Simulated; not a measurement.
# IrCs2F6, PBE: a self-consistent calculation at fixed positions

Program: an electronic-structure code (development build), plane waves with its own PAW datasets. The cell is a known structure type with other elements put in, then strained and with its atoms displaced. It was generated, and needn't be a real material.

## Input

Lengths are in Å, energies in eV and positions fractional. Keys for the starting density, mixing and convergence are left out.

```yaml
crystal:
  lattice:
    - [2.850173, 5.146094, 0.153814]
    - [-3.191121, 5.342941, -0.148206]
    - [0.242449, 0.002599, 4.907738]
  atoms:
    - { symbol: Ir, position: [0.005506, 0.000901, 0.470843] }
    - { symbol: Cs, position: [0.628594, 0.690273, 0.207242] }
    - { symbol: Cs, position: [0.357431, 0.258672, 0.775792] }
    - { symbol: F, position: [0.19613, 0.169477, 0.304404] }
    - { symbol: F, position: [0.647264, 0.159991, 0.274114] }
    - { symbol: F, position: [0.159202, 0.683766, 0.349336] }
    - { symbol: F, position: [0.253077, 0.881905, 0.728814] }
    - { symbol: F, position: [0.819061, 0.849374, 0.723805] }
    - { symbol: F, position: [0.803041, 0.306567, 0.727374] }
kpoints:
  mp_grid: { grid: [4, 4, 4], shift: [0.0, 0.0, 0.0] }
magnetization:
  spin_polarized: false
scf:
  occupations: { method: fermi_dirac, width: 0.1418 }
  lower_state_search: "off"
hamiltonian:
  pseudopotentials: { kind: paw }
  xc: pbe
basis:
  ecutwfc: 420
```

## Result

- Free energy: -28127.5656 eV per cell, -3125.2851 eV per atom (its zero depends on the PAW datasets)
- Energy extrapolated to zero smearing: -28127.3933 eV per cell
- Valence electrons: 77
- k-points at the start of the run: 36
- Spin: not polarised

Electrons near each atom are the smooth valence density's integral over a sphere (radii in Å: Ir 1.40, Cs 1.40, F 0.96). The spheres may overlap, only waves up to 11 Å⁻¹ are summed, and the values aren't ionic charges.

| Atom | Electrons |
|---|---|
| Ir 1 | 16.53 |
| Cs 2 | 6.73 |
| Cs 3 | 6.78 |
| F 4 | 6.68 |
| F 5 | 6.66 |
| F 6 | 6.82 |
| F 7 | 6.76 |
| F 8 | 6.66 |
| F 9 | 6.70 |

Long-wave Fourier components of the smooth valence density, as its integral over the cell times exp(-iG·r), in electrons:

| h k l | d, Å | Re | Im |
|---|---|---|---|
| 0 1 0 | 5.365 | 21.7 | -2.30 |
| 1 1 0 | 5.236 | 14.3 | 1.38 |
| 1 0 0 | 5.072 | 12.2 | -1.59 |
| 0 0 1 | 4.889 | -20.3 | -0.76 |
| 0 1 -1 | 3.779 | -12.2 | -1.77 |
| 1 0 1 | 3.683 | -18.5 | 5.40 |
| 1 1 1 | 3.584 | -11.5 | -0.94 |
| 1 1 -1 | 3.563 | -15.4 | -3.09 |
| 0 1 1 | 3.469 | -13.3 | 0.06 |
| 1 0 -1 | 3.377 | -10.2 | 2.17 |
| 1 2 0 | 3.108 | 5.27 | 2.15 |
| 1 -1 0 | 3.005 | 5.65 | -6.13 |
| 2 1 0 | 2.937 | 5.24 | 0.02 |
| 0 2 0 | 2.683 | -8.61 | -0.86 |

This state isn't known to be the ground state.
